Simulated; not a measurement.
# PbTiO3, LDA +U with spin-orbit coupling: a self-consistent calculation at fixed positions

Program: an electronic-structure code (development build), plane waves with its own PAW datasets. The cell is a known structure type with other elements put in, then strained and with its atoms displaced. It was generated, and needn't be a real material.

## Input

Lengths are in Å, energies in eV and positions fractional. Keys for the starting density, mixing and convergence are left out.

```yaml
crystal:
  lattice:
    - [3.87871, -0.019078, 0.016932]
    - [-0.019078, 3.867918, 0.008718]
    - [0.016932, 0.008718, 3.905394]
  atoms:
    - { symbol: Pb, position: [0.020713, 0.012279, 0.013749] }
    - { symbol: Ti, position: [0.500555, 0.542184, 0.471377], spin: 1, spin_axis: [0.00434, 0.00223, 0.99999] }
    - { symbol: O, position: [0.965559, 0.008173, 0.480804] }
    - { symbol: O, position: [0.430468, 0.005071, 0.973657] }
    - { symbol: O, position: [0.011802, 0.485404, 0.036814] }
kpoints:
  mp_grid: { grid: [5, 5, 5], shift: [0.0, 0.5, 0.0] }
magnetization:
  noncollinear: true
  spin_orbit: true
scf:
  occupations: { method: gaussian, width: 0.012 }
hamiltonian:
  pseudopotentials: { kind: paw_fr }
  xc: lda
  hubbard:
    projectors: all-electron-ortho-atomic
    sites: [{ species: Ti, l: d, u_eff: 4.56 }]
basis:
  ecutwfc: 420
```

## Result

- Free energy: -15742.8752 eV per cell, -3148.5750 eV per atom (its zero depends on the PAW datasets)
- Energy extrapolated to zero smearing: -15742.8752 eV per cell
- Valence electrons: 44
- k-points at the start of the run: 125
- Spin: spinor wavefunctions
- Total spin moment of the cell: about (0.7, 1.4, 1.2) μB

Electrons near each atom are the smooth valence density's integral over a sphere (radii in Å: Pb 1.40, Ti 1.40, O 0.95). The spheres may overlap, only waves up to 11 Å⁻¹ are summed, and the values aren't ionic charges. The spin moments are the program's own, under a smooth weight round each atom that overlaps its neighbours', so an atom can show some of a neighbour's spin and they needn't add up to the total.

| Atom | Electrons | Spin moment (x, y, z), μB |
|---|---|---|
| Pb 1 | 14.44 | 0.00, 0.00, 0.00 |
| Ti 2 | 10.35 | 0.52, 1.10, 0.97 |
| O 3 | 5.85 | 0.01, 0.02, 0.02 |
| O 4 | 6.11 | 0.01, 0.02, 0.02 |
| O 5 | 5.88 | 0.01, 0.02, 0.02 |

Eigenvalues of the Hubbard occupation matrices (spin and orbital together):

- Ti 2 3d: 0.03 0.04 0.04 0.04 0.05 0.05 0.06 0.07 0.99 1.00

Long-wave Fourier components of the smooth valence density, as the integral over the cell of the density times exp(-iG·r), in electrons:

| h k l | d, Å | Re | Im |
|---|---|---|---|
| 0 0 1 | 3.905 | 5.81 | -3.29 |
| 1 0 0 | 3.878 | 6.10 | -2.56 |
| 0 1 0 | 3.868 | 6.12 | 0.67 |
| 1 0 1 | 2.764 | 9.87 | -5.39 |
| 0 1 1 | 2.754 | 9.23 | -0.77 |
| 1 -1 0 | 2.752 | 9.38 | 1.33 |
| 0 1 -1 | 2.742 | 8.83 | -4.36 |
| 1 0 -1 | 2.740 | 9.23 | -2.41 |
| 1 1 0 | 2.725 | 9.10 | -4.18 |
| 1 -1 1 | 2.253 | -9.24 | -5.20 |
| 1 -1 -1 | 2.247 | -10.7 | -2.08 |
| 1 1 1 | 2.245 | -10.3 | -3.14 |
| 1 1 -1 | 2.225 | -10.1 | -0.03 |
| 0 0 2 | 1.953 | 17.1 | 1.39 |

This state isn't known to be the ground state.
